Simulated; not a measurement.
# B4Gd2, PBE +U: a self-consistent calculation at fixed positions

Program: an electronic-structure code (development build), plane waves with its own PAW datasets. The cell matches entry 1510702 of the Crystallography Open Database, at 0.977 times its volume per atom.

## Input

Lengths are in Å, energies in eV and positions fractional. Keys for the starting density, mixing and convergence are left out.

```yaml
crystal:
  lattice:
    - [3.289884, 5.698238, 0.0]
    - [-1.644942, 2.849119, 0.0]
    - [0.0, 0.0, 3.906179]
  atoms:
    - { symbol: B, position: [0.16665, 0.3334, 0.5] }
    - { symbol: B, position: [0.66665, 0.3334, 0.5] }
    - { symbol: B, position: [0.3333, 0.6667, 0.5] }
    - { symbol: B, position: [0.8333, 0.6667, 0.5] }
    - { symbol: Gd, position: [0.0, 0.0, 0.0], spin: 7.0 }
    - { symbol: Gd, position: [0.5, 0.0, 0.0], spin: 7.0 }
kpoints:
  mp_grid: { grid: [3, 6, 5], shift: [0.0, 0.0, 0.5] }
magnetization:
  spin_polarized: true
scf:
  occupations: { method: fermi_dirac, width: 0.0173 }
hamiltonian:
  pseudopotentials: { kind: paw }
  xc: pbe
  hubbard:
    sites: [{ species: Gd, l: f, u_eff: 4.09 }]
    projectors: all-electron-ortho-atomic
basis:
  ecutwfc: 420
```

## Result

- Free energy: -19290.6522 eV per cell, -3215.1087 eV per atom (its zero depends on the PAW datasets)
- Energy extrapolated to zero smearing: -19290.6511 eV per cell
- Valence electrons: 48
- k-points at the start of the run: 30
- Spin: collinear
- Total spin moment of the cell: about 14.4 μB

Electrons near each atom are the smooth valence density's integral over a sphere (radii in Å: B 1.15, Gd 1.40). The spheres may overlap, only waves up to 11 Å⁻¹ are summed, and the values aren't ionic charges. The spin moments are the program's own, from other spheres that don't overlap.

| Atom | Electrons | Spin moment, μB |
|---|---|---|
| B 1 | 2.97 | -0.02 |
| B 2 | 2.97 | -0.02 |
| B 3 | 2.97 | -0.02 |
| B 4 | 2.97 | -0.02 |
| Gd 5 | 15.97 | 7.02 |
| Gd 6 | 15.97 | 7.02 |

Long-wave Fourier components of the smooth valence density, as its integral over the cell times exp(-iG·r), in electrons:

| h k l | d, Å | Re | Im |
|---|---|---|---|
| 0 0 1 | 3.906 | 17.6 | 0.00 |
| 0 1 0 | 2.849 | 17.2 | 0.00 |
| 2 0 0 | 2.849 | 17.2 | 0.00 |
| 2 1 0 | 2.849 | 17.2 | 0.00 |
| 0 1 1 | 2.302 | 17.4 | 0.00 |
| 0 1 -1 | 2.302 | 17.4 | 0.00 |
| 2 0 1 | 2.302 | 17.4 | 0.00 |
| 2 0 -1 | 2.302 | 17.4 | 0.00 |
| 2 1 1 | 2.302 | 17.4 | 0.00 |
| 2 1 -1 | 2.302 | 17.4 | 0.00 |
| 0 0 2 | 1.953 | 14.0 | 0.00 |
| 2 -1 0 | 1.645 | 9.36 | 0.00 |
| 2 2 0 | 1.645 | 9.36 | 0.00 |
| 4 1 0 | 1.645 | 9.36 | 0.00 |

This state isn't known to be the ground state.
